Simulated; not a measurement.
# Co2AlBr2, HSE06: a self-consistent calculation at fixed positions

Program: an electronic-structure code (development build), plane waves with its own PAW datasets. The cell is a known structure type with other elements put in, then strained and with its atoms displaced. It was generated, and needn't be a real material.

## Input

Lengths are in Å, energies in eV and positions fractional. Keys for the starting density, mixing and convergence are left out.

```yaml
crystal:
  lattice:
    - [-2.090577, 2.842935, 4.376695]
    - [4.181458, -0.01426, 0.009341]
    - [2.071441, 2.789935, -4.351716]
  atoms:
    - { symbol: Co, position: [0.716087, 0.50228, 0.709365] }
    - { symbol: Co, position: [0.257624, 0.485602, 0.27191] }
    - { symbol: Al, position: [0.995945, 0.978259, 0.007302] }
    - { symbol: Br, position: [0.301029, 0.798836, 0.705866] }
    - { symbol: Br, position: [0.698032, 0.22084, 0.301468] }
kpoints:
  mp_grid: { grid: [2, 3, 2], shift: [0, 0, 0] }
magnetization:
  spin_polarized: false
scf:
  occupations: { method: fermi_dirac }
hamiltonian:
  pseudopotentials: { kind: paw }
  xc: hse06
basis:
  ecutwfc: 420
```

## Result

The hybrid ran on the mesh above. Its free energy and density were then corrected to a 4×5×4 mesh, by adding the change that a PBE run showed between the two meshes.

- Free energy: -16351.9082 eV per cell, -3270.3816 eV per atom (its zero depends on the PAW datasets)
- Valence electrons: 51
- k-points at the start of the run: 8
- Spin: not polarised

Electrons near each atom are the smooth valence density's integral over a sphere (radii in Å: Co 1.39, Al 1.40, Br 1.40). The spheres may overlap, only waves up to 11 Å⁻¹ are summed, and the values aren't ionic charges.

| Atom | Electrons |
|---|---|
| Co 1 | 16.16 |
| Co 2 | 16.20 |
| Al 3 | 1.80 |
| Br 4 | 6.02 |
| Br 5 | 6.03 |

Long-wave Fourier components of the smooth valence density, as its integral over the cell times exp(-iG·r), in electrons:

| h k l | d, Å | Re | Im |
|---|---|---|---|
| 1 0 0 | 4.753 | -5.43 | -0.29 |
| 0 0 1 | 4.715 | -7.14 | -0.33 |
| 1 0 -1 | 4.369 | 23.0 | 0.59 |
| 0 1 0 | 3.778 | -24.8 | -1.04 |
| 1 -1 -1 | 3.765 | -23.9 | 0.58 |
| 1 -1 0 | 3.368 | -1.54 | -0.31 |
| 0 1 1 | 3.346 | -2.54 | 1.01 |
| 1 0 1 | 2.816 | -17.5 | -3.36 |
| 2 -1 -1 | 2.670 | 6.31 | 0.47 |
| 1 1 0 | 2.668 | 5.71 | 0.04 |
| 0 1 -1 | 2.665 | 9.77 | -0.23 |
| 1 -1 -2 | 2.645 | 8.41 | 0.00 |
| 2 0 -1 | 2.596 | 2.27 | -0.02 |
| 1 0 -2 | 2.578 | -2.46 | 0.40 |

This state isn't known to be the ground state.
